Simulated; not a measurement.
# Ni4CeCd, r2SCAN: a self-consistent calculation at fixed positions

Program: an electronic-structure code (development build), plane waves with its own PAW datasets. The cell matches entry 7222711 of the Crystallography Open Database, at 0.973 times its volume per atom.

## Input

Lengths are in Å, energies in eV and positions fractional. Keys for the starting density, mixing and convergence are left out.

```yaml
crystal:
  lattice:
    - [0.0, 3.50232553, 3.50232553]
    - [3.50232553, 0.0, 3.50232553]
    - [3.50232553, 3.50232553, 0.0]
  atoms:
    - { symbol: Ni, position: [0.62567, 0.62567, 0.62567], spin: 2.0 }
    - { symbol: Ni, position: [0.12299, 0.62567, 0.62567], spin: -2.0 }
    - { symbol: Ni, position: [0.62567, 0.62567, 0.12299], spin: 2.0 }
    - { symbol: Ni, position: [0.62567, 0.12299, 0.62567], spin: -2.0 }
    - { symbol: Ce, position: [0.25, 0.25, 0.25], spin: 1.0 }
    - { symbol: Cd, position: [0.0, 0.0, 0.0] }
kpoints:
  mp_grid: { grid: [5, 5, 5], shift: [0.0, 0.0, 0.0] }
magnetization:
  spin_polarized: true
scf:
  occupations: { method: fermi_dirac }
hamiltonian:
  pseudopotentials: { kind: paw }
  xc: r2scan
basis:
  ecutwfc: 500
```

## Result

- Free energy: -38240.9384 eV per cell, -6373.4897 eV per atom (its zero depends on the PAW datasets)
- Energy extrapolated to zero smearing: -38240.8728 eV per cell
- Valence electrons: 104
- k-points at the start of the run: 27
- Spin: collinear, with every site's spin moment under 0.01 μB

Electrons near each atom are the smooth valence density's integral over a sphere (radii in Å: Ni 1.38, Ce 1.40, Cd 1.40). The spheres may overlap, only waves up to 11 Å⁻¹ are summed, and the values aren't ionic charges.

| Atom | Electrons |
|---|---|
| Ni 1 | 17.91 |
| Ni 2 | 17.91 |
| Ni 3 | 17.91 |
| Ni 4 | 17.91 |
| Ce 5 | 9.39 |
| Cd 6 | 18.83 |

Long-wave Fourier components of the smooth valence density, as the integral over the cell of the density times exp(-iG·r), in electrons:

| h k l | d, Å | Re | Im |
|---|---|---|---|
| 0 0 1 | 4.044 | -5.59 | 15.1 |
| 0 1 0 | 4.044 | -5.59 | 15.1 |
| 1 0 0 | 4.044 | -5.59 | 15.1 |
| 1 1 1 | 4.044 | -5.59 | -15.1 |
| 0 1 1 | 3.502 | 8.55 | 0.00 |
| 1 0 1 | 3.502 | 8.55 | 0.00 |
| 1 1 0 | 3.502 | 8.55 | 0.00 |
| 0 1 -1 | 2.477 | 14.6 | 0.00 |
| 1 0 -1 | 2.477 | 14.6 | 0.00 |
| 1 1 2 | 2.477 | 14.6 | 0.00 |
| 1 2 1 | 2.477 | 14.6 | 0.00 |
| 1 -1 0 | 2.477 | 14.6 | 0.00 |
| 2 1 1 | 2.477 | 14.6 | 0.00 |
| 0 1 2 | 2.112 | 25.4 | 17.2 |

This state isn't known to be the ground state. An open f shell has many self-consistent states, and a run often ends in a higher one.
